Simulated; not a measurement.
# F6FeSn, r2SCAN +U: a self-consistent calculation at fixed positions

Program: an electronic-structure code (development build), plane waves with its own PAW datasets. The cell is strained, with displaced atoms. It was generated, and needn't be a real material.

## Input

Lengths are in Å, energies in eV and positions fractional. Keys for the starting density, mixing and convergence are left out.

```yaml
crystal:
  lattice:
    - [5.286774, -0.001576, 0.011115]
    - [-2.644752, 4.548548, -0.015675]
    - [-2.633955, 1.506316, 4.73231]
  atoms:
    - { symbol: F, position: [0.461802, 0.996585, 0.27032] }
    - { symbol: F, position: [0.002074, 0.118648, 0.289377] }
    - { symbol: F, position: [0.83253, 0.629809, 0.204899] }
    - { symbol: F, position: [0.616958, 0.071069, 0.768392] }
    - { symbol: F, position: [0.012051, 0.755648, 0.788063] }
    - { symbol: F, position: [0.214404, 0.379521, 0.805073] }
    - { symbol: Fe, position: [0.485104, 0.510118, 0.477039] }
    - { symbol: Sn, position: [0.988129, 0.005995, 0.003146] }
kpoints:
  mp_grid: { grid: [4, 4, 4], shift: [0.0, 0.0, 0.0] }
magnetization:
  spin_polarized: true
scf:
  occupations: { method: gaussian, width: 0.017 }
hamiltonian:
  pseudopotentials: { kind: paw }
  xc: r2scan
  hubbard:
    projectors: all-electron-ortho-atomic
    sites: [{ species: Fe, l: d, u_eff: 1.13 }]
basis:
  ecutwfc: 500
```

## Result

- Free energy: -15382.3342 eV per cell, -1922.7918 eV per atom (its zero depends on the PAW datasets)
- Energy extrapolated to zero smearing: -15382.3342 eV per cell
- Valence electrons: 72
- k-points at the start of the run: 36
- Spin: collinear
- Total spin moment of the cell: about 4.0 μB

Electrons near each atom are the smooth valence density's integral over a sphere (radii in Å: F 0.96, Fe 1.40, Sn 1.40). The spheres may overlap, only waves up to 11 Å⁻¹ are summed, and the values aren't ionic charges. The spin moments are the program's own, from other spheres that don't overlap.

| Atom | Electrons | Spin moment, μB |
|---|---|---|
| F 1 | 6.67 | 0.03 |
| F 2 | 6.76 | 0.01 |
| F 3 | 6.87 | 0.01 |
| F 4 | 6.78 | 0.01 |
| F 5 | 6.67 | 0.01 |
| F 6 | 6.79 | 0.01 |
| Fe 7 | 14.33 | 3.66 |
| Sn 8 | 13.50 | 0.00 |

Eigenvalues of the Hubbard occupation matrices (spin up; spin down):

- Fe 7 3d: 0.99 1.00 1.00 1.00 1.00; 0.01 0.02 0.03 0.07 1.00

Long-wave Fourier components of the smooth valence density, as its integral over the cell times exp(-iG·r), in electrons:

| h k l | d, Å | Re | Im |
|---|---|---|---|
| 0 0 1 | 4.741 | 1.23 | -2.20 |
| 1 0 0 | 4.352 | 3.56 | 1.04 |
| 1 -1 -1 | 4.345 | 1.29 | 2.57 |
| 0 1 0 | 4.337 | 5.15 | 0.19 |
| 1 -1 0 | 3.856 | 18.9 | 0.73 |
| 1 0 -1 | 3.842 | 17.7 | 0.52 |
| 0 1 1 | 3.824 | 18.8 | -2.53 |
| 1 0 1 | 2.808 | 24.2 | 2.79 |
| 0 1 -1 | 2.807 | 14.0 | 3.54 |
| 1 -1 -2 | 2.799 | 26.3 | 1.53 |
| 2 -1 -1 | 2.643 | 4.02 | 5.36 |
| 1 -2 -1 | 2.631 | 5.20 | 6.67 |
| 1 1 0 | 2.629 | 5.86 | 7.10 |
| 1 -1 1 | 2.422 | -5.37 | -6.50 |

This state isn't known to be the ground state.
